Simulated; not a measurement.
# CsMn2W2, r2SCAN: a self-consistent calculation at fixed positions

Program: an electronic-structure code (development build), plane waves with its own PAW datasets. The cell is a known structure type with other elements put in, at an estimated volume. It was generated, and needn't be a real material.

## Input

Lengths are in Å, energies in eV and positions fractional. Keys for the starting density, mixing and convergence are left out.

```yaml
crystal:
  lattice:
    - [0.0, 4.00886419, 0.0]
    - [4.00886419, 0.0, 0.0]
    - [2.00443259, 2.00443259, -6.95290509]
  atoms:
    - { symbol: Cs, position: [0.0, 0.0, 0.0] }
    - { symbol: Mn, position: [0.75, 0.25, 0.5] }
    - { symbol: Mn, position: [0.25, 0.75, 0.5] }
    - { symbol: W, position: [0.3362, 0.3362, 0.3276] }
    - { symbol: W, position: [0.6638, 0.6638, 0.6724] }
kpoints:
  mp_grid: { grid: [5, 5, 3], shift: [0.5, 0.5, 0.5] }
magnetization:
  spin_polarized: false
scf:
  occupations: { method: cold, width: 0.0711 }
  lower_state_search: "off"
hamiltonian:
  pseudopotentials: { kind: paw }
  xc: r2scan
basis:
  ecutwfc: 500
```

## Result

- Free energy: -34281.0294 eV per cell, -6856.2059 eV per atom (its zero depends on the PAW datasets)
- Energy extrapolated to zero smearing: -34281.0265 eV per cell
- Valence electrons: 67
- k-points at the start of the run: 24
- Spin: not polarised

Electrons near each atom are the smooth valence density's integral over a sphere (radii in Å: Cs 1.40, Mn 1.40, W 1.40). The spheres may overlap, only waves up to 11 Å⁻¹ are summed, and the values aren't ionic charges.

| Atom | Electrons |
|---|---|
| Cs 1 | 6.71 |
| Mn 2 | 15.39 |
| Mn 3 | 15.39 |
| W 4 | 12.71 |
| W 5 | 12.71 |

Long-wave Fourier components of the smooth valence density, as its integral over the cell times exp(-iG·r), in electrons:

| h k l | d, Å | Re | Im |
|---|---|---|---|
| 0 0 1 | 6.953 | -32.3 | 0.00 |
| 0 1 0 | 3.852 | -5.04 | 0.00 |
| 0 1 1 | 3.852 | -5.04 | 0.00 |
| 1 0 0 | 3.852 | -5.04 | 0.00 |
| 1 0 1 | 3.852 | -5.04 | 0.00 |
| 0 0 2 | 3.477 | 17.1 | 0.00 |
| 0 1 2 | 3.032 | 17.8 | 0.00 |
| 0 1 -1 | 3.032 | 17.8 | 0.00 |
| 1 0 2 | 3.032 | 17.8 | 0.00 |
| 1 0 -1 | 3.032 | 17.8 | 0.00 |
| 1 1 1 | 2.835 | -3.80 | 0.00 |
| 1 -1 0 | 2.835 | -3.80 | 0.00 |
| 1 1 0 | 2.625 | 15.3 | 0.00 |
| 1 1 2 | 2.625 | 15.3 | 0.00 |

This state isn't known to be the ground state.
